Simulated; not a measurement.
# Sb6Cs2Te, r2SCAN: a self-consistent calculation at fixed positions

Program: an electronic-structure code (development build), plane waves with its own PAW datasets. The cell is a known structure type with other elements put in, at an estimated volume. It was generated, and needn't be a real material.

## Input

Lengths are in Å, energies in eV and positions fractional. Keys for the starting density, mixing and convergence are left out.

```yaml
crystal:
  lattice:
    - [0.0, 5.345511, 5.345511]
    - [5.345511, 0.0, 5.345511]
    - [5.345511, 5.345511, 0.0]
  atoms:
    - { symbol: Sb, position: [0.75, 0.25, 0.25] }
    - { symbol: Sb, position: [0.25, 0.75, 0.25] }
    - { symbol: Sb, position: [0.25, 0.75, 0.75] }
    - { symbol: Sb, position: [0.75, 0.25, 0.75] }
    - { symbol: Sb, position: [0.25, 0.25, 0.75] }
    - { symbol: Sb, position: [0.75, 0.75, 0.25] }
    - { symbol: Cs, position: [0.25, 0.25, 0.25] }
    - { symbol: Cs, position: [0.75, 0.75, 0.75] }
    - { symbol: Te, position: [0.0, 0.0, 0.0] }
kpoints:
  mp_grid: { grid: [3, 3, 3], shift: [0.0, 0.0, 0.0] }
magnetization:
  spin_polarized: false
scf:
  occupations: { method: fermi_dirac }
  lower_state_search: "off"
hamiltonian:
  pseudopotentials: { kind: paw }
  xc: r2scan
basis:
  ecutwfc: 500
```

## Result

- Free energy: -57357.0201 eV per cell, -6373.0022 eV per atom (its zero depends on the PAW datasets)
- Energy extrapolated to zero smearing: -57356.9094 eV per cell
- Valence electrons: 124
- k-points at the start of the run: 4
- Spin: not polarised

Electrons near each atom are the smooth valence density's integral over a sphere (radii in Å: Sb 1.40, Cs 1.40, Te 1.40). The spheres may overlap, only waves up to 11 Å⁻¹ are summed, and the values aren't ionic charges.

| Atom | Electrons |
|---|---|
| Sb 1 | 13.02 |
| Sb 2 | 13.02 |
| Sb 3 | 13.02 |
| Sb 4 | 13.02 |
| Sb 5 | 13.02 |
| Sb 6 | 13.02 |
| Cs 7 | 6.74 |
| Cs 8 | 6.74 |
| Te 9 | 14.50 |

Long-wave Fourier components of the smooth valence density, as its integral over the cell times exp(-iG·r), in electrons:

| h k l | d, Å | Re | Im |
|---|---|---|---|
| 0 0 1 | 6.173 | 13.7 | 0.00 |
| 0 1 0 | 6.173 | 13.7 | 0.00 |
| 1 0 0 | 6.173 | 13.7 | 0.00 |
| 1 1 1 | 6.173 | 13.7 | 0.00 |
| 0 1 1 | 5.346 | 25.5 | 0.00 |
| 1 0 1 | 5.346 | 25.5 | 0.00 |
| 1 1 0 | 5.346 | 25.5 | 0.00 |
| 0 1 -1 | 3.780 | -1.23 | 0.00 |
| 1 0 -1 | 3.780 | -1.23 | 0.00 |
| 1 1 2 | 3.780 | -1.23 | 0.00 |
| 1 2 1 | 3.780 | -1.23 | 0.00 |
| 1 -1 0 | 3.780 | -1.23 | 0.00 |
| 2 1 1 | 3.780 | -1.23 | 0.00 |
| 0 1 2 | 3.224 | 9.97 | 0.00 |

This state isn't known to be the ground state.
